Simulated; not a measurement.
# Y2BaNiO5, PBE: a self-consistent calculation at fixed positions

Program: an electronic-structure code (development build), plane waves with its own PAW datasets. The cell matches entry 1001501 of the Crystallography Open Database, at 1.028 times its volume per atom.

## Input

Lengths are in Å, energies in eV and positions fractional. Keys for the starting density, mixing and convergence are left out.

```yaml
crystal:
  lattice:
    - [0.0, 5.816236, 0.0]
    - [3.795392, 0.0, 0.0]
    - [1.897696, 2.908118, -5.722865]
  atoms:
    - { symbol: "Y", position: [0.7022, 0.2022, 0.5956] }
    - { symbol: "Y", position: [0.2978, 0.7978, 0.4044] }
    - { symbol: Ba, position: [0.0, 0.0, 0.0] }
    - { symbol: Ni, position: [0.5, 0.5, 0.0] }
    - { symbol: O, position: [0.1103, 0.3504, 0.2992] }
    - { symbol: O, position: [0.5905, 0.3504, 0.2992] }
    - { symbol: O, position: [0.8897, 0.6496, 0.7008] }
    - { symbol: O, position: [0.4095, 0.6496, 0.7008] }
    - { symbol: O, position: [0.5, 0.0, 0.0] }
kpoints:
  mp_grid: { grid: [4, 5, 3], shift: [0.0, 0.0, 0.0] }
magnetization:
  spin_polarized: false
scf:
  occupations: { method: fermi_dirac }
  lower_state_search: "off"
hamiltonian:
  pseudopotentials: { kind: paw }
  xc: pbe
basis:
  ecutwfc: 420
```

## Result

- Free energy: -22335.2822 eV per cell, -2481.6980 eV per atom (its zero depends on the PAW datasets)
- Energy extrapolated to zero smearing: -22335.1991 eV per cell
- Valence electrons: 80
- k-points at the start of the run: 31
- Spin: not polarised

Electrons near each atom are the smooth valence density's integral over a sphere (radii in Å: Y 1.40, Ba 1.40, Ni 1.38, O 0.95). The spheres may overlap, only waves up to 11 Å⁻¹ are summed, and the values aren't ionic charges.

| Atom | Electrons |
|---|---|
| Y 1 | 8.99 |
| Y 2 | 8.99 |
| Ba 3 | 7.35 |
| Ni 4 | 17.96 |
| O 5 | 5.65 |
| O 6 | 5.65 |
| O 7 | 5.65 |
| O 8 | 5.65 |
| O 9 | 5.76 |

Long-wave Fourier components of the smooth valence density, as its integral over the cell times exp(-iG·r), in electrons:

| h k l | d, Å | Re | Im |
|---|---|---|---|
| 0 0 1 | 5.723 | 8.18 | 0.00 |
| 1 0 0 | 5.185 | -20.7 | 0.00 |
| 1 0 1 | 5.185 | -20.7 | 0.00 |
| 0 1 0 | 3.603 | -13.1 | 0.00 |
| 0 1 1 | 3.603 | -13.1 | 0.00 |
| 1 0 2 | 3.190 | -4.77 | 0.00 |
| 1 0 -1 | 3.190 | -4.77 | 0.00 |
| 1 1 1 | 3.179 | 2.78 | 0.00 |
| 1 -1 0 | 3.179 | 2.78 | 0.00 |
| 2 0 1 | 2.908 | 13.4 | 0.00 |
| 0 0 2 | 2.861 | 10.0 | 0.00 |
| 1 1 0 | 2.779 | 19.4 | 0.00 |
| 1 1 2 | 2.779 | 19.4 | 0.00 |
| 1 -1 1 | 2.779 | 19.4 | 0.00 |

This state isn't known to be the ground state.
